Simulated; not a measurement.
# In5TiHo, a composed functional: a self-consistent calculation at fixed positions

Program: an electronic-structure code (development build), plane waves with its own PAW datasets. The cell is a known structure type with other elements put in, at an estimated volume. It was generated, and needn't be a real material.

## Input

Lengths are in Å, energies in eV and positions fractional. Keys for the starting density, mixing and convergence are left out.

```yaml
crystal:
  lattice:
    - [4.52356476, 0.0, 0.0]
    - [0.0, 4.52356476, 0.0]
    - [0.0, 0.0, 7.37280262]
  atoms:
    - { symbol: In, position: [0.0, 0.5, 0.3051] }
    - { symbol: In, position: [0.5, 0.0, 0.3051] }
    - { symbol: In, position: [0.0, 0.5, 0.6949] }
    - { symbol: In, position: [0.5, 0.0, 0.6949] }
    - { symbol: Ti, position: [0.0, 0.0, 0.5] }
    - { symbol: In, position: [0.5, 0.5, 0.0] }
    - { symbol: Ho, position: [0.0, 0.0, 0.0] }
kpoints:
  mp_grid: { grid: [4, 4, 3], shift: [0.5, 0.5, 0.5] }
magnetization:
  spin_polarized: false
scf:
  occupations: { method: fermi_dirac }
  lower_state_search: "off"
hamiltonian:
  pseudopotentials: { kind: paw }
  xc: { exchange: { rpbe: 0.15, pbe: 0.85 }, correlation: pbesol }
basis:
  ecutwfc: 420
```

## Result

- Free energy: -41878.4214 eV per cell, -5982.6316 eV per atom (its zero depends on the PAW datasets)
- Energy extrapolated to zero smearing: -41878.0596 eV per cell
- Valence electrons: 98
- k-points at the start of the run: 6
- Spin: not polarised

Electrons near each atom are the smooth valence density's integral over a sphere (radii in Å: In 1.40, Ti 1.40, Ho 1.40). The spheres may overlap, only waves up to 11 Å⁻¹ are summed, and the values aren't ionic charges.

| Atom | Electrons |
|---|---|
| In 1 | 11.68 |
| In 2 | 11.68 |
| In 3 | 11.68 |
| In 4 | 11.68 |
| Ti 5 | 11.21 |
| In 6 | 11.56 |
| Ho 7 | 19.05 |

Long-wave Fourier components of the smooth valence density, as its integral over the cell times exp(-iG·r), in electrons:

| h k l | d, Å | Re | Im |
|---|---|---|---|
| 0 0 1 | 7.373 | 4.13 | 0.00 |
| 0 1 0 | 4.524 | 16.4 | 0.00 |
| 1 0 0 | 4.524 | 16.4 | 0.00 |
| 0 1 1 | 3.856 | -2.12 | 0.00 |
| 0 1 -1 | 3.856 | -2.12 | 0.00 |
| 1 0 1 | 3.856 | -2.12 | 0.00 |
| 1 0 -1 | 3.856 | -2.12 | 0.00 |
| 0 0 2 | 3.686 | 5.41 | 0.00 |
| 1 1 0 | 3.199 | -2.13 | 0.00 |
| 1 -1 0 | 3.199 | -2.13 | 0.00 |
| 1 1 1 | 2.934 | 23.6 | 0.00 |
| 1 1 -1 | 2.934 | 23.6 | 0.00 |
| 1 -1 1 | 2.934 | 23.6 | 0.00 |
| 1 -1 -1 | 2.934 | 23.6 | 0.00 |

This state isn't known to be the ground state.
